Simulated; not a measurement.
# Ba2CuBrO2, a composed functional: a self-consistent calculation at fixed positions

Program: an electronic-structure code (development build), plane waves with its own PAW datasets. The cell is strained, with displaced atoms. It was generated, and needn't be a real material.

## Input

Lengths are in Å, energies in eV and positions fractional. Keys for the starting density, mixing and convergence are left out.

```yaml
crystal:
  lattice:
    - [4.368752, -0.060791, 0.040389]
    - [-2.237023, 3.863498, -0.035853]
    - [-2.109413, 1.266684, 9.706563]
  atoms:
    - { symbol: Ba, position: [0.711326, 0.22211, 0.215421] }
    - { symbol: Ba, position: [0.293992, 0.781439, 0.748337] }
    - { symbol: Cu, position: [0.485786, 0.492289, 0.519449] }
    - { symbol: Br, position: [0.005584, 0.994961, 0.00085] }
    - { symbol: O, position: [0.469516, 0.597355, 0.320727] }
    - { symbol: O, position: [0.549872, 0.41825, 0.697173] }
kpoints:
  mp_grid: { grid: [5, 5, 2], shift: [0.0, 0.0, 0.0] }
magnetization:
  spin_polarized: false
scf:
  occupations: { method: fermi_dirac, width: 0.0316 }
  lower_state_search: "off"
hamiltonian:
  pseudopotentials: { kind: paw }
  xc: { exchange: { b88: 0.45, pbe: 0.55 }, correlation: lda }
basis:
  ecutwfc: 420
```

## Result

- Free energy: -22697.5832 eV per cell, -3782.9305 eV per atom (its zero depends on the PAW datasets)
- Energy extrapolated to zero smearing: -22697.5832 eV per cell
- Valence electrons: 58
- k-points at the start of the run: 26
- Spin: not polarised

Electrons near each atom are the smooth valence density's integral over a sphere (radii in Å: Ba 1.40, Cu 1.40, Br 1.40, O 0.95). The spheres may overlap, only waves up to 11 Å⁻¹ are summed, and the values aren't ionic charges.

| Atom | Electrons |
|---|---|
| Ba 1 | 7.38 |
| Ba 2 | 7.42 |
| Cu 3 | 19.12 |
| Br 4 | 6.18 |
| O 5 | 5.61 |
| O 6 | 5.75 |

Long-wave Fourier components of the smooth valence density, as its integral over the cell times exp(-iG·r), in electrons:

| h k l | d, Å | Re | Im |
|---|---|---|---|
| 0 0 1 | 9.730 | -14.5 | 2.65 |
| 0 0 2 | 4.865 | 1.53 | -5.99 |
| 0 1 0 | 3.803 | -18.8 | -0.20 |
| 1 -1 -1 | 3.797 | -21.6 | -3.23 |
| 1 -1 0 | 3.732 | 17.3 | 0.33 |
| 1 0 0 | 3.725 | -24.2 | -0.92 |
| 0 1 1 | 3.699 | 19.0 | -2.89 |
| 1 0 -1 | 3.622 | 16.2 | 4.37 |
| 0 1 -1 | 3.404 | 25.4 | 1.65 |
| 1 -1 -2 | 3.370 | 26.5 | 2.19 |
| 1 0 1 | 3.352 | 27.8 | -0.04 |
| 0 0 3 | 3.244 | -4.30 | 2.99 |
| 1 -1 1 | 3.239 | -8.99 | 0.54 |
| 0 1 2 | 3.192 | -12.0 | 1.97 |

This state isn't known to be the ground state.
